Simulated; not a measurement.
# Sb4Na8Ag4, PBE: a self-consistent calculation at fixed positions

Program: an electronic-structure code (development build), plane waves with its own PAW datasets. The cell is a crystal's, with a point defect. It was generated, and needn't be a real material.

## Input

Lengths are in Å, energies in eV and positions fractional. Keys for the starting density, mixing and convergence are left out.

```yaml
crystal:
  lattice:
    - [4.571621, 4.027035, 0.182472]
    - [4.25332, -3.919376, -5.474932]
    - [-4.678475, 3.886084, -5.794301]
  atoms:
    - { symbol: Sb, position: [0.677618, 0.357992, 0.392442] }
    - { symbol: Na, position: [0.676086, 0.863402, 0.891659] }
    - { symbol: Na, position: [0.323259, 0.140679, 0.099298] }
    - { symbol: Na, position: [0.321701, 0.645074, 0.615809] }
    - { symbol: Na, position: [0.961286, 0.958793, 0.287373] }
    - { symbol: Na, position: [0.983283, 0.473963, 0.779108] }
    - { symbol: Na, position: [0.067191, 0.534365, 0.216477] }
    - { symbol: Na, position: [0.018426, 0.030304, 0.713417] }
    - { symbol: Ag, position: [0.507807, 0.757027, 0.241328] }
    - { symbol: Ag, position: [0.502827, 0.24733, 0.756782] }
    - { symbol: Ag, position: [0.502187, 0.501963, 0.991381] }
    - { symbol: Ag, position: [0.50883, 0.998366, 0.50071] }
    - { symbol: Na, position: [0.228595, 0.257714, 0.476709] }
    - { symbol: Sb, position: [0.20809, 0.774473, 0.976891] }
    - { symbol: Sb, position: [0.771624, 0.241541, 0.016348] }
    - { symbol: Sb, position: [0.802954, 0.730175, 0.525354] }
kpoints:
  mp_grid: { grid: [3, 3, 2], shift: [0.0, 0.0, 0.5] }
magnetization:
  spin_polarized: false
scf:
  occupations: { method: fermi_dirac }
  lower_state_search: "off"
hamiltonian:
  pseudopotentials: { kind: paw }
  xc: pbe
basis:
  ecutwfc: 420
```

## Result

- Free energy: -68193.9681 eV per cell, -4262.1230 eV per atom (its zero depends on the PAW datasets)
- Energy extrapolated to zero smearing: -68193.8779 eV per cell
- Valence electrons: 208
- k-points at the start of the run: 9
- Spin: not polarised

Electrons near each atom are the smooth valence density's integral over a sphere (radii in Å: Sb 1.40, Na 1.40, Ag 1.40). The spheres may overlap, only waves up to 11 Å⁻¹ are summed, and the values aren't ionic charges.

| Atom | Electrons |
|---|---|
| Sb 1 | 12.97 |
| Na 2 | 8.27 |
| Na 3 | 8.28 |
| Na 4 | 8.26 |
| Na 5 | 8.26 |
| Na 6 | 8.28 |
| Na 7 | 8.26 |
| Na 8 | 8.28 |
| Ag 9 | 18.07 |
| Ag 10 | 18.12 |
| Ag 11 | 18.14 |
| Ag 12 | 18.06 |
| Na 13 | 8.46 |
| Sb 14 | 13.21 |
| Sb 15 | 13.24 |
| Sb 16 | 13.16 |

Long-wave Fourier components of the smooth valence density, as the integral over the cell of the density times exp(-iG·r), in electrons:

| h k l | d, Å | Re | Im |
|---|---|---|---|
| 0 0 1 | 8.318 | 2.92 | 0.08 |
| 0 1 0 | 7.944 | -1.18 | 2.30 |
| 1 0 0 | 6.034 | -42.7 | 9.65 |
| 0 1 -1 | 5.876 | -33.7 | -2.67 |
| 0 1 1 | 5.622 | -1.73 | -1.00 |
| 1 0 -1 | 5.218 | -3.53 | -10.0 |
| 1 1 0 | 4.922 | 7.71 | 5.61 |
| 1 -1 0 | 4.697 | -7.03 | -6.77 |
| 1 0 1 | 4.607 | 0.99 | -6.34 |
| 1 1 -1 | 4.508 | 65.6 | -0.48 |
| 1 -1 -1 | 4.228 | -17.1 | 2.51 |
| 0 0 2 | 4.159 | 19.6 | 4.06 |
| 1 1 1 | 4.008 | 15.2 | -2.39 |
| 0 2 0 | 3.972 | -18.8 | 4.68 |

This state isn't known to be the ground state.
